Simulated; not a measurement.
# Th2O2S2, PBE with spin-orbit coupling: a self-consistent calculation at fixed positions

Program: an electronic-structure code (development build), plane waves with its own PAW datasets. The cell is a known structure type with other elements put in, at an estimated volume. It was generated, and needn't be a real material.

## Input

Lengths are in Å, energies in eV and positions fractional. Keys for the starting density, mixing and convergence are left out.

```yaml
crystal:
  lattice:
    - [3.908477, 0.0, 0.0]
    - [0.0, 3.908477, 0.0]
    - [0.0, 0.0, 6.804505]
  atoms:
    - { symbol: Th, position: [0.0, 0.5, 0.18] }
    - { symbol: Th, position: [0.5, 0.0, 0.82] }
    - { symbol: O, position: [0.0, 0.0, 0.0] }
    - { symbol: O, position: [0.5, 0.5, 0.0] }
    - { symbol: S, position: [0.0, 0.5, 0.63] }
    - { symbol: S, position: [0.5, 0.0, 0.37] }
kpoints:
  mp_grid: { grid: [5, 5, 3], shift: [0.5, 0.5, 0.0] }
magnetization:
  noncollinear: true
  spin_orbit: true
scf:
  occupations: { method: fermi_dirac, width: 0.0315 }
hamiltonian:
  pseudopotentials: { kind: paw_fr }
  xc: pbe
basis:
  ecutwfc: 420
```

## Result

- Free energy: -29565.4515 eV per cell, -4927.5752 eV per atom (its zero depends on the PAW datasets)
- Energy extrapolated to zero smearing: -29565.4515 eV per cell
- Valence electrons: 48
- k-points at the start of the run: 12
- Spin: spinor wavefunctions, with every site's spin moment under 0.01 μB

Electrons near each atom are the smooth valence density's integral over a sphere (radii in Å: Th 1.40, O 0.95, S 1.32). The spheres may overlap, only waves up to 11 Å⁻¹ are summed, and the values aren't ionic charges.

| Atom | Electrons |
|---|---|
| Th 1 | 8.65 |
| Th 2 | 8.65 |
| O 3 | 5.85 |
| O 4 | 5.85 |
| S 5 | 5.38 |
| S 6 | 5.38 |

Long-wave Fourier components of the smooth valence density, as its integral over the cell times exp(-iG·r), in electrons:

| h k l | d, Å | Re | Im |
|---|---|---|---|
| 0 0 1 | 6.804 | 12.1 | 0.00 |
| 0 0 2 | 3.402 | 2.98 | 0.00 |
| 0 1 1 | 3.389 | 0.00 | 3.94 |
| 0 1 -1 | 3.389 | 0.00 | -3.94 |
| 1 0 1 | 3.389 | 0.00 | -3.94 |
| 1 0 -1 | 3.389 | 0.00 | 3.94 |
| 1 1 0 | 2.764 | -2.52 | 0.00 |
| 1 -1 0 | 2.764 | -2.52 | 0.00 |
| 0 1 2 | 2.566 | 0.00 | 8.07 |
| 0 1 -2 | 2.566 | 0.00 | -8.07 |
| 1 0 2 | 2.566 | 0.00 | -8.07 |
| 1 0 -2 | 2.566 | 0.00 | 8.07 |
| 1 1 1 | 2.561 | 8.35 | 0.00 |
| 1 1 -1 | 2.561 | 8.35 | 0.00 |

This state isn't known to be the ground state.
